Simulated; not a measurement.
# Y2Au2S2, r2SCAN: a self-consistent calculation at fixed positions

Program: an electronic-structure code (development build), plane waves with its own PAW datasets. The cell is a known structure type with other elements put in, at an estimated volume. It was generated, and needn't be a real material.

## Input

Lengths are in Å, energies in eV and positions fractional. Keys for the starting density, mixing and convergence are left out.

```yaml
crystal:
  lattice:
    - [3.035818, 3.780325, 0.0]
    - [3.035818, -3.780325, 0.0]
    - [0.0, 0.0, -6.279674]
  atoms:
    - { symbol: "Y", position: [0.373, 0.627, 0.75] }
    - { symbol: "Y", position: [0.627, 0.373, 0.25] }
    - { symbol: Au, position: [0.0, 0.0, 0.0] }
    - { symbol: Au, position: [0.0, 0.0, 0.5] }
    - { symbol: S, position: [0.792, 0.208, 0.75] }
    - { symbol: S, position: [0.208, 0.792, 0.25] }
kpoints:
  mp_grid: { grid: [4, 4, 3], shift: [0.0, 0.0, 0.0] }
magnetization:
  spin_polarized: false
scf:
  occupations: { method: fermi_dirac }
  lower_state_search: "off"
hamiltonian:
  pseudopotentials: { kind: paw }
  xc: r2scan
basis:
  ecutwfc: 500
```

## Result

- Free energy: -35861.5455 eV per cell, -5976.9243 eV per atom (its zero depends on the PAW datasets)
- Energy extrapolated to zero smearing: -35861.4791 eV per cell
- Valence electrons: 72
- k-points at the start of the run: 14
- Spin: not polarised

Electrons near each atom are the smooth valence density's integral over a sphere (radii in Å: Y 1.40, Au 1.40, S 1.32). The spheres may overlap, only waves up to 11 Å⁻¹ are summed, and the values aren't ionic charges.

| Atom | Electrons |
|---|---|
| Y 1 | 8.69 |
| Y 2 | 8.69 |
| Au 3 | 18.17 |
| Au 4 | 18.17 |
| S 5 | 5.67 |
| S 6 | 5.67 |

Long-wave Fourier components of the smooth valence density, as its integral over the cell times exp(-iG·r), in electrons:

| h k l | d, Å | Re | Im |
|---|---|---|---|
| 0 1 0 | 4.734 | 22.4 | 0.00 |
| 1 0 0 | 4.734 | 22.4 | 0.00 |
| 1 -1 0 | 3.780 | 21.4 | 0.00 |
| 0 1 1 | 3.780 | -2.44 | 0.00 |
| 0 1 -1 | 3.780 | 2.44 | 0.00 |
| 1 0 1 | 3.780 | 2.44 | 0.00 |
| 1 0 -1 | 3.780 | -2.44 | 0.00 |
| 1 -1 1 | 3.239 | -13.9 | 0.00 |
| 1 -1 -1 | 3.239 | 13.9 | 0.00 |
| 0 0 2 | 3.140 | 8.02 | 0.00 |
| 1 1 0 | 3.036 | 39.3 | 0.00 |
| 0 1 2 | 2.617 | 25.4 | 0.00 |
| 0 1 -2 | 2.617 | 25.4 | 0.00 |
| 1 0 2 | 2.617 | 25.4 | 0.00 |

This state isn't known to be the ground state.
